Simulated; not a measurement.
# Cd2P2S6, PBE: a self-consistent calculation at fixed positions

Program: an electronic-structure code (development build), plane waves with its own PAW datasets. The cell is disordered. It was generated, and needn't be a real material.

## Input

Lengths are in Å, energies in eV and positions fractional. Keys for the starting density, mixing and convergence are left out.

```yaml
crystal:
  lattice:
    - [6.209443, 0.301516, 0.38951]
    - [0.119037, 6.602722, 1.56212]
    - [1.377633, 1.592572, 6.133782]
  atoms:
    - { symbol: Cd, position: [0.941999, 0.822655, 0.758919] }
    - { symbol: Cd, position: [0.494413, 0.61207, 0.229038] }
    - { symbol: P, position: [0.678041, 0.352325, 0.946036] }
    - { symbol: P, position: [0.235149, 0.458625, 0.986822] }
    - { symbol: S, position: [0.908969, 0.804314, 0.245474] }
    - { symbol: S, position: [0.264503, 0.012123, 0.255711] }
    - { symbol: S, position: [0.512993, 0.793376, 0.5782] }
    - { symbol: S, position: [0.53109, 0.093648, 0.778928] }
    - { symbol: S, position: [0.046263, 0.395113, 0.573897] }
    - { symbol: S, position: [0.847519, 0.224649, 0.33524] }
kpoints:
  mp_grid: { grid: [3, 3, 3], shift: [0.5, 0.5, 0.0] }
magnetization:
  spin_polarized: false
scf:
  occupations: { method: fermi_dirac, width: 0.0519 }
  lower_state_search: "off"
hamiltonian:
  pseudopotentials: { kind: paw }
  xc: pbe
basis:
  ecutwfc: 420
```

## Result

- Free energy: -23425.3522 eV per cell, -2342.5352 eV per atom (its zero depends on the PAW datasets)
- Energy extrapolated to zero smearing: -23425.3115 eV per cell
- Valence electrons: 86
- k-points at the start of the run: 14
- Spin: not polarised

Electrons near each atom are the smooth valence density's integral over a sphere (radii in Å: Cd 1.40, P 1.39, S 1.32). The spheres may overlap, only waves up to 11 Å⁻¹ are summed, and the values aren't ionic charges.

| Atom | Electrons |
|---|---|
| Cd 1 | 18.45 |
| Cd 2 | 18.46 |
| P 3 | 3.88 |
| P 4 | 3.91 |
| S 5 | 4.90 |
| S 6 | 4.94 |
| S 7 | 4.93 |
| S 8 | 4.92 |
| S 9 | 4.91 |
| S 10 | 4.94 |

Long-wave Fourier components of the smooth valence density, as its integral over the cell times exp(-iG·r), in electrons:

| h k l | d, Å | Re | Im |
|---|---|---|---|
| 0 1 0 | 6.013 | -2.93 | 21.8 |
| 1 0 0 | 5.964 | -0.95 | 7.02 |
| 0 0 1 | 5.529 | 0.40 | -2.78 |
| 0 1 1 | 5.521 | -5.95 | 15.1 |
| 1 0 1 | 4.771 | -10.7 | 21.2 |
| 1 1 1 | 4.594 | -22.6 | -8.85 |
| 1 -1 0 | 4.368 | 16.4 | 2.20 |
| 1 1 0 | 4.112 | 9.89 | 4.11 |
| 1 -1 -1 | 3.665 | -11.3 | -0.48 |
| 1 0 -1 | 3.587 | 2.45 | -21.4 |
| 0 1 -1 | 3.373 | -0.81 | -13.7 |
| 0 2 1 | 3.367 | -20.6 | -11.4 |
| 1 -1 1 | 3.231 | 19.2 | -9.01 |
| 1 1 2 | 3.146 | -17.3 | -4.60 |

This state isn't known to be the ground state.
